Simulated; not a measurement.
# Fe2B2Tm, PBE +U: a self-consistent calculation at fixed positions

Program: an electronic-structure code (development build), plane waves with its own PAW datasets. The cell matches entry 1510692 of the Crystallography Open Database, at 1.004 times its volume per atom.

## Input

Lengths are in Å, energies in eV and positions fractional. Keys for the starting density, mixing and convergence are left out.

```yaml
crystal:
  lattice:
    - [-1.75583216, 1.75583216, 4.67721244]
    - [1.75583216, -1.75583216, 4.67721244]
    - [1.75583216, 1.75583216, -4.67721244]
  atoms:
    - { symbol: Fe, position: [0.75, 0.25, 0.5], spin: 4.0 }
    - { symbol: Fe, position: [0.25, 0.75, 0.5], spin: -4.0 }
    - { symbol: B, position: [0.375, 0.375, 0.0], spin: 0.0 }
    - { symbol: B, position: [0.625, 0.625, 0.0], spin: 0.0 }
    - { symbol: Tm, position: [0.0, 0.0, 0.0], spin: 2.0 }
kpoints:
  mp_grid: { grid: [6, 6, 7], shift: [0.0, 0.0, 0.0] }
magnetization:
  spin_polarized: true
scf:
  occupations: { method: fermi_dirac }
hamiltonian:
  pseudopotentials: { kind: paw }
  xc: pbe
  hubbard:
    projectors: all-electron-ortho-atomic
    sites:
      - { species: Fe, l: d, u_eff: 2.87 }
      - { species: Tm, l: f, u_eff: 2.01 }
basis:
  ecutwfc: 420
```

## Result

- Free energy: -22180.5973 eV per cell, -4436.1195 eV per atom (its zero depends on the PAW datasets)
- Energy extrapolated to zero smearing: -22180.5367 eV per cell
- Valence electrons: 61
- k-points at the start of the run: 128 (the crystal's symmetry wasn't imposed)
- Spin: collinear
- Total spin moment of the cell: about -1.6 μB

Electrons near each atom are the smooth valence density's integral over a sphere (radii in Å: Fe 1.40, B 1.15, Tm 1.40). The spheres may overlap, only waves up to 11 Å⁻¹ are summed, and the values aren't ionic charges. The spin moments are the program's own, from other spheres that don't overlap.

| Atom | Electrons | Spin moment, μB |
|---|---|---|
| Fe 1 | 16.36 | -1.87 |
| Fe 2 | 16.36 | -1.87 |
| B 3 | 2.94 | 0.18 |
| B 4 | 2.94 | 0.18 |
| Tm 5 | 20.99 | 1.72 |

Long-wave Fourier components of the smooth valence density, as its integral over the cell times exp(-iG·r), in electrons:

| h k l | d, Å | Re | Im |
|---|---|---|---|
| 1 1 -1 | 4.677 | -8.41 | 0.00 |
| 0 1 0 | 3.288 | 14.3 | 0.00 |
| 0 1 -1 | 3.288 | 14.3 | 0.00 |
| 1 0 0 | 3.288 | 14.3 | 0.00 |
| 1 0 -1 | 3.288 | 14.3 | 0.00 |
| 0 0 1 | 2.483 | -4.45 | 0.00 |
| 1 -1 0 | 2.483 | -4.46 | 0.00 |
| 2 2 -2 | 2.339 | 30.7 | 0.00 |
| 1 2 -2 | 2.332 | 14.4 | 0.00 |
| 1 2 -1 | 2.332 | 14.4 | 0.00 |
| 2 1 -2 | 2.332 | 14.4 | 0.00 |
| 2 1 -1 | 2.332 | 14.4 | 0.00 |
| 2 0 -1 | 2.193 | 30.7 | 0.00 |
| 0 2 -1 | 2.193 | 30.7 | 0.00 |

This state isn't known to be the ground state. An open f shell has many self-consistent states, and a run often ends in a higher one.
